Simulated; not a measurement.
# IP, HSE06: a self-consistent calculation at fixed positions

Program: an electronic-structure code (development build), plane waves with its own PAW datasets. The cell is a known structure type with other elements put in, then strained and with its atoms displaced. It was generated, and needn't be a real material.

## Input

Lengths are in Å, energies in eV and positions fractional. Keys for the starting density, mixing and convergence are left out.

```yaml
crystal:
  lattice:
    - [0.061304, 2.937968, 3.097238]
    - [3.051194, -0.067887, 3.226429]
    - [2.941693, 2.957658, 0.041614]
  atoms:
    - { symbol: I, position: [0.980048, 0.896034, 0.040438] }
    - { symbol: P, position: [0.432062, 0.618117, 0.433659] }
kpoints:
  mp_grid: { grid: [3, 3, 3], shift: [0, 0, 0] }
magnetization:
  spin_polarized: false
scf:
  occupations: { method: methfessel_paxton, width: 0.0191 }
hamiltonian:
  pseudopotentials: { kind: paw }
  xc: hse06
basis:
  ecutwfc: 420
```

## Result

The hybrid ran on the mesh above. Its free energy and density were then corrected to a 5×5×5 mesh, by adding the change that a PBE run showed between the two meshes.

- Free energy: -8271.0754 eV per cell, -4135.5377 eV per atom (its zero depends on the PAW datasets)
- Valence electrons: 22
- k-points at the start of the run: 14
- Spin: not polarised

Electrons near each atom are the smooth valence density's integral over a sphere (radii in Å: I 1.40, P 1.39). The spheres may overlap, only waves up to 11 Å⁻¹ are summed, and the values aren't ionic charges.

| Atom | Electrons |
|---|---|
| I 1 | 15.03 |
| P 2 | 4.24 |

Long-wave Fourier components of the smooth valence density, as its integral over the cell times exp(-iG·r), in electrons:

| h k l | d, Å | Re | Im |
|---|---|---|---|
| 0 1 0 | 3.611 | 7.44 | 8.57 |
| 1 1 1 | 3.505 | 7.47 | 5.43 |
| 0 0 1 | 3.442 | 8.75 | -3.75 |
| 1 0 0 | 3.416 | 9.00 | 0.44 |
| 1 1 0 | 3.136 | 9.17 | 6.72 |
| 1 0 1 | 2.981 | 11.0 | -0.04 |
| 0 1 1 | 2.962 | 10.7 | 3.34 |
| 1 2 1 | 2.216 | 3.19 | 6.45 |
| 0 1 -1 | 2.191 | 4.59 | 5.25 |
| 2 1 1 | 2.131 | 6.16 | 4.59 |
| 1 -1 0 | 2.117 | 6.09 | -3.15 |
| 1 0 -1 | 2.096 | 6.93 | 2.57 |
| 1 1 2 | 2.085 | 7.06 | 2.08 |
| 1 2 0 | 1.921 | 0.80 | 6.14 |

This state isn't known to be the ground state.
